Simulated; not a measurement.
# Ge2V6, a composed functional: a self-consistent calculation at fixed positions

Program: an electronic-structure code (development build), plane waves with its own PAW datasets. The cell is a known structure type with other elements put in, at an estimated volume. It was generated, and needn't be a real material.

## Input

Lengths are in Å, energies in eV and positions fractional. Keys for the starting density, mixing and convergence are left out.

```yaml
crystal:
  lattice:
    - [4.9975676, 0.0, 0.0]
    - [0.0, 4.9975676, 0.0]
    - [0.0, 0.0, 4.9975676]
  atoms:
    - { symbol: Ge, position: [0.0, 0.0, 0.0] }
    - { symbol: Ge, position: [0.5, 0.5, 0.5] }
    - { symbol: V, position: [0.25, 0.0, 0.5] }
    - { symbol: V, position: [0.5, 0.75, 0.0] }
    - { symbol: V, position: [0.75, 0.0, 0.5] }
    - { symbol: V, position: [0.5, 0.25, 0.0] }
    - { symbol: V, position: [0.0, 0.5, 0.75] }
    - { symbol: V, position: [0.0, 0.5, 0.25] }
kpoints:
  mp_grid: { grid: [4, 4, 4], shift: [0.5, 0.5, 0.5] }
magnetization:
  spin_polarized: false
scf:
  occupations: { method: fermi_dirac, width: 0.0282 }
  lower_state_search: "off"
hamiltonian:
  pseudopotentials: { kind: paw }
  xc: { exchange: { rpbe: 0.25, rpw86: 0.75 }, correlation: pbe }
basis:
  ecutwfc: 420
```

## Result

- Free energy: -26221.6805 eV per cell, -3277.7101 eV per atom (its zero depends on the PAW datasets)
- Energy extrapolated to zero smearing: -26221.6539 eV per cell
- Valence electrons: 106
- k-points at the start of the run: 4
- Spin: not polarised

Electrons near each atom are the smooth valence density's integral over a sphere (radii in Å: Ge 1.40, V 1.40). The spheres may overlap, only waves up to 11 Å⁻¹ are summed, and the values aren't ionic charges.

| Atom | Electrons |
|---|---|
| Ge 1 | 13.17 |
| Ge 2 | 13.17 |
| V 3 | 12.10 |
| V 4 | 12.10 |
| V 5 | 12.10 |
| V 6 | 12.10 |
| V 7 | 12.10 |
| V 8 | 12.10 |

Long-wave Fourier components of the smooth valence density, as its integral over the cell times exp(-iG·r), in electrons:

| h k l | d, Å | Re | Im |
|---|---|---|---|
| 0 1 1 | 3.534 | 2.45 | 0.00 |
| 0 1 -1 | 3.534 | 2.45 | 0.00 |
| 1 0 1 | 3.534 | 2.45 | 0.00 |
| 1 0 -1 | 3.534 | 2.45 | 0.00 |
| 1 1 0 | 3.534 | 2.45 | 0.00 |
| 1 -1 0 | 3.534 | 2.45 | 0.00 |
| 0 0 2 | 2.499 | 31.7 | 0.00 |
| 0 2 0 | 2.499 | 31.7 | 0.00 |
| 2 0 0 | 2.499 | 31.7 | 0.00 |
| 0 1 2 | 2.235 | 25.5 | 0.00 |
| 0 1 -2 | 2.235 | 25.5 | 0.00 |
| 0 2 1 | 2.235 | -25.5 | 0.00 |
| 0 2 -1 | 2.235 | -25.5 | 0.00 |
| 1 0 2 | 2.235 | -25.5 | 0.00 |

This state isn't known to be the ground state.
